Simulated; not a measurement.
# Te2Cd2, a composed functional: a self-consistent calculation at fixed positions

Program: an electronic-structure code (development build), plane waves with its own PAW datasets. The cell is strained, with displaced atoms. It was generated, and needn't be a real material.

## Input

Lengths are in Å, energies in eV and positions fractional. Keys for the starting density, mixing and convergence are left out.

```yaml
crystal:
  lattice:
    - [-3.212256, 6.234234, 3.32857]
    - [3.192257, 0.104293, 3.099985]
    - [3.223217, 3.085931, 0.073333]
  atoms:
    - { symbol: Te, position: [0.136687, 0.401299, 0.20318] }
    - { symbol: Te, position: [0.625119, 0.917592, 0.188874] }
    - { symbol: Cd, position: [0.996371, 0.915113, 0.090637] }
    - { symbol: Cd, position: [0.485046, 0.506685, 0.03247] }
kpoints:
  mp_grid: { grid: [3, 5, 5], shift: [0.0, 0.0, 0.0] }
magnetization:
  spin_polarized: false
scf:
  occupations: { method: fermi_dirac, width: 0.0151 }
  lower_state_search: "off"
hamiltonian:
  pseudopotentials: { kind: paw }
  xc: { exchange: { rpbe: 0.74, slater: 0.26 }, correlation: pbe }
basis:
  ecutwfc: 420
```

## Result

- Free energy: -30284.6780 eV per cell, -7571.1695 eV per atom (its zero depends on the PAW datasets)
- Energy extrapolated to zero smearing: -30284.6780 eV per cell
- Valence electrons: 72
- k-points at the start of the run: 38
- Spin: not polarised

Electrons near each atom are the smooth valence density's integral over a sphere (radii in Å: Te 1.40, Cd 1.40). The spheres may overlap, only waves up to 11 Å⁻¹ are summed, and the values aren't ionic charges.

| Atom | Electrons |
|---|---|
| Te 1 | 14.39 |
| Te 2 | 14.26 |
| Cd 3 | 18.93 |
| Cd 4 | 18.92 |

Long-wave Fourier components of the smooth valence density, as its integral over the cell times exp(-iG·r), in electrons:

| h k l | d, Å | Re | Im |
|---|---|---|---|
| 1 0 0 | 7.401 | -0.71 | -2.02 |
| 0 1 1 | 3.863 | 0.36 | 3.11 |
| 2 0 0 | 3.701 | 28.4 | -18.5 |
| 0 1 0 | 3.687 | -1.51 | 7.36 |
| 1 1 1 | 3.686 | 28.2 | 19.5 |
| 1 0 1 | 3.675 | -3.68 | -5.35 |
| 0 0 1 | 3.567 | 34.2 | -31.3 |
| 1 -1 0 | 3.521 | 23.7 | 15.8 |
| 1 -1 -1 | 3.212 | 7.55 | 8.65 |
| 1 1 0 | 3.116 | 6.64 | 12.9 |
| 2 0 1 | 3.071 | 7.07 | -12.1 |
| 2 1 1 | 2.927 | 0.93 | 0.07 |
| 1 0 -1 | 2.891 | -1.71 | 3.62 |
| 2 -1 0 | 2.837 | 0.58 | -10.3 |

This state isn't known to be the ground state.
